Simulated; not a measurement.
# Sr4Pb2CdS9, a composed functional: a self-consistent calculation at fixed positions

Program: an electronic-structure code (development build), plane waves with its own PAW datasets. The cell is a known structure type with other elements put in, at an estimated volume, with no exact symmetry. It was generated, and needn't be a real material.

## Input

Lengths are in Å, energies in eV and positions fractional. Keys for the starting density, mixing and convergence are left out.

```yaml
crystal:
  lattice:
    - [-0.00696058, 4.05194041, -0.0060311]
    - [6.67281033, -2.03738578, 0.02441379]
    - [2.58458184, 0.01793855, -15.12224233]
  atoms:
    - { symbol: Sr, position: [0.76348, 0.498009, 0.875661] }
    - { symbol: Sr, position: [0.253497, 0.504196, 0.122583] }
    - { symbol: Sr, position: [0.34256, 0.694899, 0.562831] }
    - { symbol: Sr, position: [0.665344, 0.313704, 0.433264] }
    - { symbol: Pb, position: [0.049067, 0.099721, 0.684303] }
    - { symbol: Pb, position: [0.955742, 0.913149, 0.312678] }
    - { symbol: Cd, position: [0.993923, 0.999988, 0.998657] }
    - { symbol: S, position: [0.646522, 0.279224, 0.037528] }
    - { symbol: S, position: [0.365981, 0.722351, 0.960415] }
    - { symbol: S, position: [0.110777, 0.23041, 0.84415] }
    - { symbol: S, position: [0.904579, 0.773842, 0.157004] }
    - { symbol: S, position: [0.997764, 0.993736, 0.498904] }
    - { symbol: S, position: [0.707059, 0.412137, 0.611245] }
    - { symbol: S, position: [0.296799, 0.579412, 0.385244] }
    - { symbol: S, position: [0.417393, 0.825229, 0.725443] }
    - { symbol: S, position: [0.604882, 0.181299, 0.27079] }
kpoints:
  mp_grid: { grid: [5, 3, 2], shift: [0.0, 0.0, 0.0] }
magnetization:
  spin_polarized: false
scf:
  occupations: { method: fermi_dirac }
  lower_state_search: "off"
hamiltonian:
  pseudopotentials: { kind: paw }
  xc: { exchange: { pbe: 0.19, b88: 0.81 }, correlation: lda }
basis:
  ecutwfc: 420
```

## Result

- Free energy: -55104.9317 eV per cell, -3444.0582 eV per atom (its zero depends on the PAW datasets)
- Energy extrapolated to zero smearing: -55104.7561 eV per cell
- Valence electrons: 142
- k-points at the start of the run: 16
- Spin: not polarised

Electrons near each atom are the smooth valence density's integral over a sphere (radii in Å: Sr 1.40, Pb 1.40, Cd 1.40, S 1.32). The spheres may overlap, only waves up to 11 Å⁻¹ are summed, and the values aren't ionic charges.

| Atom | Electrons |
|---|---|
| Sr 1 | 8.14 |
| Sr 2 | 8.13 |
| Sr 3 | 8.17 |
| Sr 4 | 8.18 |
| Pb 5 | 11.87 |
| Pb 6 | 11.88 |
| Cd 7 | 18.58 |
| S 8 | 5.33 |
| S 9 | 5.33 |
| S 10 | 5.35 |
| S 11 | 5.33 |
| S 12 | 5.37 |
| S 13 | 5.38 |
| S 14 | 5.39 |
| S 15 | 5.29 |
| S 16 | 5.31 |

Long-wave Fourier components of the smooth valence density, as its integral over the cell times exp(-iG·r), in electrons:

| h k l | d, Å | Re | Im |
|---|---|---|---|
| 0 0 1 | 15.130 | 6.53 | -0.18 |
| 0 0 2 | 7.565 | 15.6 | 0.32 |
| 0 1 0 | 6.578 | 16.0 | -0.65 |
| 0 1 1 | 6.434 | 10.8 | 0.12 |
| 0 1 -1 | 5.698 | -2.01 | 0.19 |
| 0 1 2 | 5.428 | 1.63 | 0.45 |
| 0 0 3 | 5.043 | 24.2 | 1.07 |
| 0 1 -2 | 4.601 | -4.48 | 1.01 |
| 0 1 3 | 4.366 | 24.7 | 0.02 |
| 1 -1 0 | 3.877 | 21.0 | 1.34 |
| 1 0 0 | 3.868 | 23.5 | 0.88 |
| 1 -1 -1 | 3.797 | 16.3 | 0.67 |
| 1 0 1 | 3.795 | 16.9 | 0.36 |
| 0 0 4 | 3.783 | 3.68 | 0.46 |

This state isn't known to be the ground state.
